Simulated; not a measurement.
# N2Cd6, PBE: a self-consistent calculation at fixed positions

Program: an electronic-structure code (development build), plane waves with its own PAW datasets. The cell is a known structure type with other elements put in, then strained and with its atoms displaced. It was generated, and needn't be a real material.

## Input

Lengths are in Å, energies in eV and positions fractional. Keys for the starting density, mixing and convergence are left out.

```yaml
crystal:
  lattice:
    - [6.861559, 0.046884, -0.031922]
    - [-3.390177, 5.975263, -0.017752]
    - [-0.031078, -0.037899, 6.648198]
  atoms:
    - { symbol: "N", position: [0.964528, 0.961782, 0.99462] }
    - { symbol: "N", position: [0.998864, 0.996741, 0.506482] }
    - { symbol: Cd, position: [0.265848, 0.027609, 0.237845] }
    - { symbol: Cd, position: [0.276502, 0.280131, 0.753058] }
    - { symbol: Cd, position: [0.004803, 0.265041, 0.27258] }
    - { symbol: Cd, position: [0.749598, 0.038823, 0.731861] }
    - { symbol: Cd, position: [0.730674, 0.732477, 0.252316] }
    - { symbol: Cd, position: [0.983618, 0.735907, 0.762008] }
kpoints:
  mp_grid: { grid: [3, 3, 3], shift: [0.0, 0.5, 0.0] }
magnetization:
  spin_polarized: false
scf:
  occupations: { method: fermi_dirac }
  lower_state_search: "off"
hamiltonian:
  pseudopotentials: { kind: paw }
  xc: pbe
basis:
  ecutwfc: 420
```

## Result

- Free energy: -50286.8270 eV per cell, -6285.8534 eV per atom (its zero depends on the PAW datasets)
- Energy extrapolated to zero smearing: -50286.7344 eV per cell
- Valence electrons: 130
- k-points at the start of the run: 14
- Spin: not polarised

Electrons near each atom are the smooth valence density's integral over a sphere (radii in Å: N 1.02, Cd 1.40). The spheres may overlap, only waves up to 11 Å⁻¹ are summed, and the values aren't ionic charges.

| Atom | Electrons |
|---|---|
| N 1 | 4.52 |
| N 2 | 4.52 |
| Cd 3 | 18.55 |
| Cd 4 | 18.52 |
| Cd 5 | 18.55 |
| Cd 6 | 18.55 |
| Cd 7 | 18.55 |
| Cd 8 | 18.60 |

Long-wave Fourier components of the smooth valence density, as its integral over the cell times exp(-iG·r), in electrons:

| h k l | d, Å | Re | Im |
|---|---|---|---|
| 0 0 1 | 6.648 | -1.78 | 0.42 |
| 0 1 0 | 5.998 | 35.3 | -6.03 |
| 1 0 0 | 5.991 | 37.6 | 2.56 |
| 1 -1 0 | 5.921 | 40.8 | -0.08 |
| 1 0 -1 | 4.481 | 0.99 | -3.71 |
| 0 1 -1 | 4.478 | -1.67 | 5.34 |
| 0 1 1 | 4.429 | 0.42 | 2.96 |
| 1 -1 -1 | 4.427 | 0.55 | -3.02 |
| 1 0 1 | 4.420 | -3.66 | -1.35 |
| 1 -1 1 | 4.416 | 1.06 | -10.1 |
| 1 1 0 | 3.475 | -25.8 | 3.58 |
| 1 -2 0 | 3.435 | -29.2 | -3.90 |
| 2 -1 0 | 3.430 | -23.9 | -2.34 |
| 0 0 2 | 3.324 | -77.1 | 1.66 |

This state isn't known to be the ground state.
